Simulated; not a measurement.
# SnSrLi2Se4, PBE: a self-consistent calculation at fixed positions

Program: an electronic-structure code (development build), plane waves with its own PAW datasets. The cell is a known structure type with other elements put in, then strained and with its atoms displaced. It was generated, and needn't be a real material.

## Input

Lengths are in Å, energies in eV and positions fractional. Keys for the starting density, mixing and convergence are left out.

```yaml
crystal:
  lattice:
    - [-3.457972, 3.465409, 4.042067]
    - [3.501548, -3.339047, 3.972444]
    - [3.580284, 3.46136, -3.935797]
  atoms:
    - { symbol: Sn, position: [0.043683, 0.033921, 0.004978] }
    - { symbol: Sr, position: [0.500057, 0.547379, 0.023223] }
    - { symbol: Li, position: [0.247373, 0.735123, 0.506634] }
    - { symbol: Li, position: [0.775335, 0.204874, 0.493989] }
    - { symbol: Se, position: [0.086614, 0.063216, 0.422535] }
    - { symbol: Se, position: [0.909948, 0.363148, 0.994374] }
    - { symbol: Se, position: [0.613191, 0.626632, 0.561474] }
    - { symbol: Se, position: [0.338072, 0.965983, 0.966565] }
kpoints:
  mp_grid: { grid: [4, 4, 4], shift: [0.0, 0.0, 0.0] }
magnetization:
  spin_polarized: false
scf:
  occupations: { method: cold, width: 0.1122 }
  lower_state_search: "off"
hamiltonian:
  pseudopotentials: { kind: paw }
  xc: pbe
basis:
  ecutwfc: 420
```

## Result

- Free energy: -31860.5470 eV per cell, -3982.5684 eV per atom (its zero depends on the PAW datasets)
- Energy extrapolated to zero smearing: -31860.5470 eV per cell
- Valence electrons: 94
- k-points at the start of the run: 36
- Spin: not polarised

Electrons near each atom are the smooth valence density's integral over a sphere (radii in Å: Sn 1.40, Sr 1.40, Li 1.40, Se 1.40). The spheres may overlap, only waves up to 11 Å⁻¹ are summed, and the values aren't ionic charges.

| Atom | Electrons |
|---|---|
| Sn 1 | 12.77 |
| Sr 2 | 7.99 |
| Li 3 | 2.79 |
| Li 4 | 2.60 |
| Se 5 | 15.13 |
| Se 6 | 15.15 |
| Se 7 | 15.02 |
| Se 8 | 15.52 |

Long-wave Fourier components of the smooth valence density, as its integral over the cell times exp(-iG·r), in electrons:

| h k l | d, Å | Re | Im |
|---|---|---|---|
| 0 1 0 | 5.330 | 12.1 | -3.18 |
| 1 0 0 | 5.319 | 9.83 | -5.57 |
| 1 0 -1 | 5.279 | 11.7 | 0.84 |
| 0 1 -1 | 5.159 | 12.0 | -5.98 |
| 0 0 1 | 5.037 | 15.6 | 0.75 |
| 1 -1 0 | 4.865 | 17.7 | -4.19 |
| 1 1 -1 | 4.006 | -5.64 | -5.00 |
| 1 -1 -1 | 3.539 | -24.1 | -0.07 |
| 1 -1 1 | 3.461 | -22.5 | -8.57 |
| 1 1 0 | 3.181 | 18.0 | -47.4 |
| 2 0 -1 | 3.115 | 12.3 | 37.6 |
| 1 1 -2 | 3.091 | 10.5 | -40.0 |
| 0 2 -1 | 3.070 | 17.8 | 30.5 |
| 0 1 1 | 2.993 | -0.35 | -15.3 |

This state isn't known to be the ground state.
